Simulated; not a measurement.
# Ta3Tl6, r2SCAN0: a self-consistent calculation at fixed positions

Program: an electronic-structure code (development build), plane waves with its own PAW datasets. The cell is a known structure type with other elements put in, then strained and with its atoms displaced. It was generated, and needn't be a real material.

## Input

Lengths are in Å, energies in eV and positions fractional. Keys for the starting density, mixing and convergence are left out.

```yaml
crystal:
  lattice:
    - [2.694134, 4.727862, -0.003722]
    - [-2.699163, 4.730766, -0.0312]
    - [0.037521, -0.027531, 7.371076]
  atoms:
    - { symbol: Ta, position: [0.490263, 0.524125, 0.509272] }
    - { symbol: Ta, position: [0.519359, 0.971533, 0.855655] }
    - { symbol: Ta, position: [0.996668, 0.434427, 0.145547] }
    - { symbol: Tl, position: [0.08627, 0.203562, 0.516205] }
    - { symbol: Tl, position: [0.916062, 0.337918, 0.837429] }
    - { symbol: Tl, position: [0.690669, 0.151616, 0.19598] }
    - { symbol: Tl, position: [0.805629, 0.84794, 0.526185] }
    - { symbol: Tl, position: [0.173053, 0.647157, 0.821342] }
    - { symbol: Tl, position: [0.353915, 0.830762, 0.205563] }
kpoints:
  mp_grid: { grid: [2, 2, 2], shift: [0, 0, 0] }
magnetization:
  spin_polarized: false
scf:
  occupations: { method: methfessel_paxton, width: 0.0606 }
hamiltonian:
  pseudopotentials: { kind: paw }
  xc: r2scan0
basis:
  ecutwfc: 500
```

## Result

The hybrid ran on the mesh above. Its free energy and density were then corrected to a 4×4×3 mesh, by adding the change that an r2SCAN run showed between the two meshes.

- Free energy: -98545.4257 eV per cell, -10949.4917 eV per atom (its zero depends on the PAW datasets)
- Valence electrons: 117
- k-points at the start of the run: 8
- Spin: not polarised

Electrons near each atom are the smooth valence density's integral over a sphere (radii in Å: Ta 1.40, Tl 1.40). The spheres may overlap, only waves up to 11 Å⁻¹ are summed, and the values aren't ionic charges.

| Atom | Electrons |
|---|---|
| Ta 1 | 11.04 |
| Ta 2 | 10.93 |
| Ta 3 | 11.12 |
| Tl 4 | 11.66 |
| Tl 5 | 11.88 |
| Tl 6 | 11.54 |
| Tl 7 | 11.58 |
| Tl 8 | 11.60 |
| Tl 9 | 11.60 |

Long-wave Fourier components of the smooth valence density, as its integral over the cell times exp(-iG·r), in electrons:

| h k l | d, Å | Re | Im |
|---|---|---|---|
| 0 0 1 | 7.371 | -2.19 | 1.91 |
| 1 1 0 | 4.729 | -3.49 | -8.69 |
| 0 1 0 | 4.687 | -0.96 | -1.98 |
| 1 0 0 | 4.683 | 5.74 | 2.54 |
| 1 1 -1 | 3.994 | -4.02 | 4.59 |
| 0 1 -1 | 3.978 | 3.05 | 2.06 |
| 1 1 1 | 3.967 | -10.4 | -7.24 |
| 1 0 1 | 3.962 | 3.98 | 3.10 |
| 1 0 -1 | 3.943 | -1.53 | -8.47 |
| 0 1 1 | 3.933 | -4.26 | -6.67 |
| 0 0 2 | 3.685 | -2.43 | -1.07 |
| 1 1 -2 | 2.917 | -2.88 | 0.48 |
| 0 1 -2 | 2.915 | 0.16 | -1.29 |
| 1 0 2 | 2.903 | 5.89 | 1.98 |

This state isn't known to be the ground state.
